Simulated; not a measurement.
# La4O4Se3, a composed functional: a self-consistent calculation at fixed positions

Program: an electronic-structure code (development build), plane waves with its own PAW datasets. The cell matches entry 2106299 of the Crystallography Open Database, at 0.965 times its volume per atom.

## Input

Lengths are in Å, energies in eV and positions fractional. Keys for the starting density, mixing and convergence are left out.

```yaml
crystal:
  lattice:
    - [-6.53805573, 0.0, 2.02634269]
    - [0.0, -8.48879968, 0.0]
    - [6.53805573, 0.0, 2.02634269]
  atoms:
    - { symbol: La, position: [0.982, 0.5, 0.018] }
    - { symbol: O, position: [0.377, 0.5, 0.623] }
    - { symbol: Se, position: [0.689, 0.0, 0.311] }
    - { symbol: Se, position: [0.644, 0.644, 0.356] }
    - { symbol: Se, position: [0.644, 0.356, 0.356] }
    - { symbol: La, position: [0.314, 0.764, 0.686] }
    - { symbol: La, position: [0.314, 0.236, 0.686] }
    - { symbol: La, position: [0.0, 0.0, 0.0] }
    - { symbol: O, position: [0.908, 0.756, 0.092] }
    - { symbol: O, position: [0.908, 0.244, 0.092] }
    - { symbol: O, position: [0.415, 0.0, 0.585] }
kpoints:
  mp_grid: { grid: [5, 2, 5], shift: [0.0, 0.0, 0.0] }
magnetization:
  spin_polarized: false
scf:
  occupations: { method: fermi_dirac }
  lower_state_search: "off"
hamiltonian:
  pseudopotentials: { kind: paw }
  xc:
    exchange: { pbe: { weight: 1.0, kappa: 0.981, mu: 0.183 } }
    correlation: pbe
basis:
  ecutwfc: 420
```

## Result

- Free energy: -43497.9834 eV per cell, -3954.3621 eV per atom (its zero depends on the PAW datasets)
- Energy extrapolated to zero smearing: -43497.9832 eV per cell
- Valence electrons: 116
- k-points at the start of the run: 18
- Spin: not polarised

Electrons near each atom are the smooth valence density's integral over a sphere (radii in Å: La 1.40, O 0.95, Se 1.40). The spheres may overlap, only waves up to 11 Å⁻¹ are summed, and the values aren't ionic charges.

| Atom | Electrons |
|---|---|
| La 1 | 8.29 |
| O 2 | 5.67 |
| Se 3 | 15.06 |
| Se 4 | 15.05 |
| Se 5 | 15.05 |
| La 6 | 8.30 |
| La 7 | 8.30 |
| La 8 | 8.30 |
| O 9 | 5.70 |
| O 10 | 5.70 |
| O 11 | 5.72 |

Long-wave Fourier components of the smooth valence density, as its integral over the cell times exp(-iG·r), in electrons:

| h k l | d, Å | Re | Im |
|---|---|---|---|
| 0 1 0 | 8.489 | -1.43 | 0.00 |
| 1 0 -1 | 6.538 | -4.96 | -3.00 |
| 1 1 -1 | 5.180 | -4.05 | 5.97 |
| 1 -1 -1 | 5.180 | -4.05 | 5.97 |
| 0 2 0 | 4.244 | 7.17 | 0.00 |
| 0 0 1 | 3.871 | -12.7 | -20.8 |
| 1 0 0 | 3.871 | -12.7 | 20.8 |
| 1 2 -1 | 3.560 | 8.58 | -8.83 |
| 1 -2 -1 | 3.560 | 8.58 | -8.83 |
| 0 1 1 | 3.522 | 3.89 | 0.69 |
| 0 1 -1 | 3.522 | 3.89 | -0.69 |
| 1 1 0 | 3.522 | 3.89 | -0.69 |
| 1 -1 0 | 3.522 | 3.89 | -0.69 |
| 2 0 -2 | 3.269 | -25.3 | 26.1 |

This state isn't known to be the ground state.
